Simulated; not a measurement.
# Sc2Ni4, BLYP: a self-consistent calculation at fixed positions

Program: an electronic-structure code (development build), plane waves with its own PAW datasets. The cell matches entry 1522484 of the Crystallography Open Database, at 1.038 times its volume per atom.

## Input

Lengths are in Å, energies in eV and positions fractional. Keys for the starting density, mixing and convergence are left out.

```yaml
crystal:
  lattice:
    - [0.0, 3.49634736, 3.49634736]
    - [3.49634736, 0.0, 3.49634736]
    - [3.49634736, 3.49634736, 0.0]
  atoms:
    - { symbol: Sc, position: [0.0, 0.0, 0.0] }
    - { symbol: Sc, position: [0.25, 0.25, 0.25] }
    - { symbol: Ni, position: [0.625, 0.625, 0.625] }
    - { symbol: Ni, position: [0.125, 0.625, 0.625] }
    - { symbol: Ni, position: [0.625, 0.625, 0.125] }
    - { symbol: Ni, position: [0.625, 0.125, 0.625] }
kpoints:
  mp_grid: { grid: [5, 5, 5], shift: [0.0, 0.0, 0.0] }
magnetization:
  spin_polarized: false
scf:
  occupations: { method: fermi_dirac }
  lower_state_search: "off"
hamiltonian:
  pseudopotentials: { kind: paw }
  xc: blyp
basis:
  ecutwfc: 420
```

## Result

- Free energy: -27680.1604 eV per cell, -4613.3601 eV per atom (its zero depends on the PAW datasets)
- Energy extrapolated to zero smearing: -27680.0817 eV per cell
- Valence electrons: 94
- k-points at the start of the run: 10
- Spin: not polarised

Electrons near each atom are the smooth valence density's integral over a sphere (radii in Å: Sc 1.40, Ni 1.38). The spheres may overlap, only waves up to 11 Å⁻¹ are summed, and the values aren't ionic charges.

| Atom | Electrons |
|---|---|
| Sc 1 | 9.49 |
| Sc 2 | 9.49 |
| Ni 3 | 17.89 |
| Ni 4 | 17.89 |
| Ni 5 | 17.89 |
| Ni 6 | 17.89 |

Long-wave Fourier components of the smooth valence density, as its integral over the cell times exp(-iG·r), in electrons:

| h k l | d, Å | Re | Im |
|---|---|---|---|
| 0 0 1 | 4.037 | -13.9 | 13.9 |
| 0 1 0 | 4.037 | -13.9 | 13.9 |
| 1 0 0 | 4.037 | -13.9 | 13.9 |
| 1 1 1 | 4.037 | -13.9 | -13.9 |
| 0 1 -1 | 2.472 | 10.5 | 0.00 |
| 1 0 -1 | 2.472 | 10.5 | 0.00 |
| 1 1 2 | 2.472 | 10.5 | 0.00 |
| 1 2 1 | 2.472 | 10.5 | 0.00 |
| 1 -1 0 | 2.472 | 10.5 | 0.00 |
| 2 1 1 | 2.472 | 10.5 | 0.00 |
| 0 1 2 | 2.108 | 19.8 | 19.8 |
| 0 2 1 | 2.108 | 19.8 | 19.8 |
| 1 0 2 | 2.108 | 19.8 | 19.8 |
| 1 2 2 | 2.108 | 19.8 | -19.8 |

This state isn't known to be the ground state.
